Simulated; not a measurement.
# O8Tb2Ge2, a composed functional: a self-consistent calculation at fixed positions

Program: an electronic-structure code (development build), plane waves with its own PAW datasets. The cell is a known structure type with other elements put in, then strained and with its atoms displaced. It was generated, and needn't be a real material.

## Input

Lengths are in Å, energies in eV and positions fractional. Keys for the starting density, mixing and convergence are left out.

```yaml
crystal:
  lattice:
    - [0.044969, 4.852578, 3.078072]
    - [-0.122348, -4.822784, 3.031139]
    - [4.893604, 0.069803, -3.116309]
  atoms:
    - { symbol: O, position: [0.510663, 0.32213, 0.206281] }
    - { symbol: O, position: [0.141873, 0.332176, 0.825252] }
    - { symbol: O, position: [0.7052, 0.867487, 0.160927] }
    - { symbol: O, position: [0.70104, 0.51546, 0.839218] }
    - { symbol: O, position: [0.290346, 0.974493, 0.361021] }
    - { symbol: O, position: [0.591127, 0.880681, 0.655961] }
    - { symbol: O, position: [0.105672, 0.400207, 0.29837] }
    - { symbol: O, position: [0.059151, 0.749635, 0.676173] }
    - { symbol: Tb, position: [0.990775, 0.961441, 0.996804] }
    - { symbol: Tb, position: [0.721897, 0.210817, 0.45938] }
    - { symbol: Ge, position: [0.474874, 0.483495, 0.999843] }
    - { symbol: Ge, position: [0.213791, 0.7325, 0.507922] }
kpoints:
  mp_grid: { grid: [4, 4, 4], shift: [0.5, 0.0, 0.5] }
magnetization:
  spin_polarized: false
scf:
  occupations: { method: fermi_dirac, width: 0.0298 }
  lower_state_search: "off"
hamiltonian:
  pseudopotentials: { kind: paw }
  xc: { exchange: slater, correlation: lyp }
basis:
  ecutwfc: 420
```

## Result

- Free energy: -32038.8914 eV per cell, -2669.9076 eV per atom (its zero depends on the PAW datasets)
- Energy extrapolated to zero smearing: -32038.7796 eV per cell
- Valence electrons: 114
- k-points at the start of the run: 32
- Spin: not polarised

Electrons near each atom are the smooth valence density's integral over a sphere (radii in Å: O 0.95, Tb 1.40, Ge 1.40). The spheres may overlap, only waves up to 11 Å⁻¹ are summed, and the values aren't ionic charges.

| Atom | Electrons |
|---|---|
| O 1 | 5.73 |
| O 2 | 5.85 |
| O 3 | 5.82 |
| O 4 | 5.71 |
| O 5 | 5.72 |
| O 6 | 5.62 |
| O 7 | 5.79 |
| O 8 | 6.01 |
| Tb 9 | 17.32 |
| Tb 10 | 17.22 |
| Ge 11 | 15.94 |
| Ge 12 | 16.60 |

Long-wave Fourier components of the smooth valence density, as its integral over the cell times exp(-iG·r), in electrons:

| h k l | d, Å | Re | Im |
|---|---|---|---|
| 0 0 1 | 4.851 | -0.38 | -3.24 |
| 1 -1 0 | 4.835 | 1.87 | -2.25 |
| 0 1 -1 | 4.619 | 5.79 | 4.84 |
| 1 0 -1 | 4.581 | 1.30 | -3.55 |
| 1 0 0 | 4.569 | 1.81 | 1.39 |
| 0 1 0 | 4.468 | 3.38 | 1.03 |
| 1 -1 1 | 3.486 | 52.4 | 2.56 |
| 1 -1 -1 | 3.366 | 50.5 | -2.32 |
| 1 1 -1 | 3.054 | -3.10 | 0.46 |
| 0 1 -2 | 2.788 | -9.22 | 9.67 |
| 2 -1 0 | 2.760 | -4.21 | 3.10 |
| 1 -2 1 | 2.756 | -6.23 | -8.95 |
| 1 0 -2 | 2.748 | -1.47 | -3.71 |
| 1 0 1 | 2.741 | 0.50 | 8.81 |

This state isn't known to be the ground state.
